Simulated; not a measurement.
# C4N2H4, r2SCAN: a self-consistent calculation at fixed positions

Program: an electronic-structure code (development build), plane waves with its own PAW datasets. The system is an isolated atom, molecule or cluster in a periodic box.

## Input

Lengths are in Å, energies in eV and positions fractional. Keys for the starting density, mixing and convergence are left out.

```yaml
crystal:
  lattice:
    - [13.00168, 0.0, 0.0]
    - [0.0, 12.255425, 0.0]
    - [0.0, 0.0, 12.786999]
  atoms:
    - { symbol: C, position: [0.514435052, 0.420225448, 0.419080465] }
    - { symbol: "N", position: [0.590830757, 0.483600256, 0.440303035] }
    - { symbol: C, position: [0.588937736, 0.55607375, 0.522031521] }
    - { symbol: C, position: [0.49256676, 0.563815525, 0.586551396] }
    - { symbol: "N", position: [0.41598661, 0.504560417, 0.568951589] }
    - { symbol: C, position: [0.416533462, 0.428375177, 0.474994688] }
    - { symbol: H, position: [0.506136647, 0.371689686, 0.356237998] }
    - { symbol: H, position: [0.649644132, 0.590432677, 0.544714366] }
    - { symbol: H, position: [0.494088013, 0.628310314, 0.643762002] }
    - { symbol: H, position: [0.350355868, 0.388484293, 0.459749808] }
kpoints:
  mp_grid: { grid: [1, 1, 1], shift: [0.0, 0.0, 0.0] }
magnetization:
  spin_polarized: false
scf:
  occupations: { method: gaussian, width: 0.0595 }
  lower_state_search: "off"
hamiltonian:
  pseudopotentials: { kind: paw }
  xc: r2scan
basis:
  ecutwfc: 500
```

## Result

- Free energy: -1836.8916 eV per cell, -183.6892 eV per atom (its zero depends on the PAW datasets)
- Energy extrapolated to zero smearing: -1836.8916 eV per cell
- Valence electrons: 30
- k-points at the start of the run: 1
- Spin: not polarised

Electrons near each atom are the smooth valence density's integral over a sphere (radii in Å: C 1.06, N 1.02, H 0.66). The spheres may overlap, only waves up to 11 Å⁻¹ are summed, and the values aren't ionic charges.

| Atom | Electrons |
|---|---|
| C 1 | 4.94 |
| N 2 | 5.50 |
| C 3 | 4.73 |
| C 4 | 4.92 |
| N 5 | 5.37 |
| C 6 | 4.41 |
| H 7 | 0.99 |
| H 8 | 1.09 |
| H 9 | 0.90 |
| H 10 | 0.98 |

Long-wave Fourier components of the smooth valence density, as its integral over the cell times exp(-iG·r), in electrons:

| h k l | d, Å | Re | Im |
|---|---|---|---|
| 1 0 0 | 13.002 | -25.7 | 0.46 |
| 0 0 1 | 12.787 | -26.4 | 0.34 |
| 0 1 0 | 12.255 | -26.8 | -1.17 |
| 1 0 1 | 9.117 | 24.0 | -0.81 |
| 1 0 -1 | 9.117 | 21.1 | -0.15 |
| 1 1 0 | 8.918 | 21.3 | 0.48 |
| 1 -1 0 | 8.918 | 24.6 | -1.53 |
| 0 1 1 | 8.848 | 20.1 | 0.64 |
| 0 1 -1 | 8.848 | 27.2 | 1.53 |
| 1 1 1 | 7.315 | -16.8 | -0.05 |
| 1 1 -1 | 7.315 | -20.2 | -0.75 |
| 1 -1 1 | 7.315 | -26.6 | 1.99 |
| 1 -1 -1 | 7.315 | -17.1 | 0.97 |
| 2 0 0 | 6.501 | 15.5 | -0.59 |

This state isn't known to be the ground state.
